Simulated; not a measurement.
# S6Li7SbAs, LDA: a self-consistent calculation at fixed positions

Program: an electronic-structure code (development build), plane waves with its own PAW datasets. The cell is a crystal's, with a point defect. It was generated, and needn't be a real material.

## Input

Lengths are in Å, energies in eV and positions fractional. Keys for the starting density, mixing and convergence are left out.

```yaml
crystal:
  lattice:
    - [6.35455, -0.077178, -0.042183]
    - [-3.244114, 5.739764, 0.12793]
    - [0.005231, -3.685762, 5.885159]
  atoms:
    - { symbol: S, position: [0.408434, 0.20527, 0.242869] }
    - { symbol: S, position: [0.054473, 0.441274, 0.234387] }
    - { symbol: S, position: [0.800076, 0.83873, 0.242616] }
    - { symbol: Li, position: [0.433191, 0.57746, 0.329836] }
    - { symbol: Li, position: [0.755116, 0.198435, 0.335601] }
    - { symbol: Li, position: [0.128181, 0.887306, 0.318882] }
    - { symbol: S, position: [0.908015, 0.516645, 0.752917] }
    - { symbol: S, position: [0.247273, 0.127038, 0.749466] }
    - { symbol: S, position: [0.638512, 0.867733, 0.769672] }
    - { symbol: Li, position: [0.528837, 0.450042, 0.663087] }
    - { symbol: Li, position: [0.229428, 0.749617, 0.665434] }
    - { symbol: Li, position: [0.917278, 0.134512, 0.67034] }
    - { symbol: Li, position: [0.658684, 0.312952, 5.8e-05] }
    - { symbol: Sb, position: [0.989126, 0.988979, 0.995001] }
    - { symbol: As, position: [0.345533, 0.641605, 0.009057] }
kpoints:
  mp_grid: { grid: [4, 4, 3], shift: [0.5, 0.5, 0.0] }
magnetization:
  spin_polarized: false
scf:
  occupations: { method: fermi_dirac }
  lower_state_search: "off"
hamiltonian:
  pseudopotentials: { kind: paw }
  xc: lda
basis:
  ecutwfc: 420
```

## Result

- Free energy: -17748.3337 eV per cell, -1183.2222 eV per atom (its zero depends on the PAW datasets)
- Energy extrapolated to zero smearing: -17748.2585 eV per cell
- Valence electrons: 87
- k-points at the start of the run: 24
- Spin: not polarised

Electrons near each atom are the smooth valence density's integral over a sphere (radii in Å: S 1.32, Li 1.40, Sb 1.40, As 1.40). The spheres may overlap, only waves up to 11 Å⁻¹ are summed, and the values aren't ionic charges.

| Atom | Electrons |
|---|---|
| S 1 | 5.50 |
| S 2 | 5.50 |
| S 3 | 5.54 |
| Li 4 | 3.59 |
| Li 5 | 3.34 |
| Li 6 | 3.54 |
| S 7 | 5.44 |
| S 8 | 5.47 |
| S 9 | 5.61 |
| Li 10 | 3.37 |
| Li 11 | 3.43 |
| Li 12 | 3.43 |
| Li 13 | 2.92 |
| Sb 14 | 13.55 |
| As 15 | 13.80 |

Long-wave Fourier components of the smooth valence density, as its integral over the cell times exp(-iG·r), in electrons:

| h k l | d, Å | Re | Im |
|---|---|---|---|
| 0 0 1 | 5.953 | 22.6 | -0.49 |
| 1 -1 0 | 5.394 | 9.57 | 9.65 |
| 0 1 -1 | 5.369 | 5.22 | 6.72 |
| 1 0 0 | 5.262 | 6.01 | -7.10 |
| 0 1 0 | 4.887 | 3.87 | 7.03 |
| 1 -1 1 | 4.685 | 8.07 | 9.27 |
| 1 0 -1 | 4.664 | 5.06 | -7.09 |
| 1 -1 -1 | 3.544 | 4.81 | 9.05 |
| 1 0 1 | 3.477 | 1.72 | -5.55 |
| 0 1 -2 | 3.451 | 1.25 | 5.16 |
| 1 -2 1 | 3.294 | 6.71 | -4.47 |
| 1 1 -1 | 3.227 | 7.23 | 3.54 |
| 2 -1 0 | 3.176 | 7.09 | -1.94 |
| 0 1 1 | 3.079 | 1.38 | 8.11 |

This state isn't known to be the ground state.
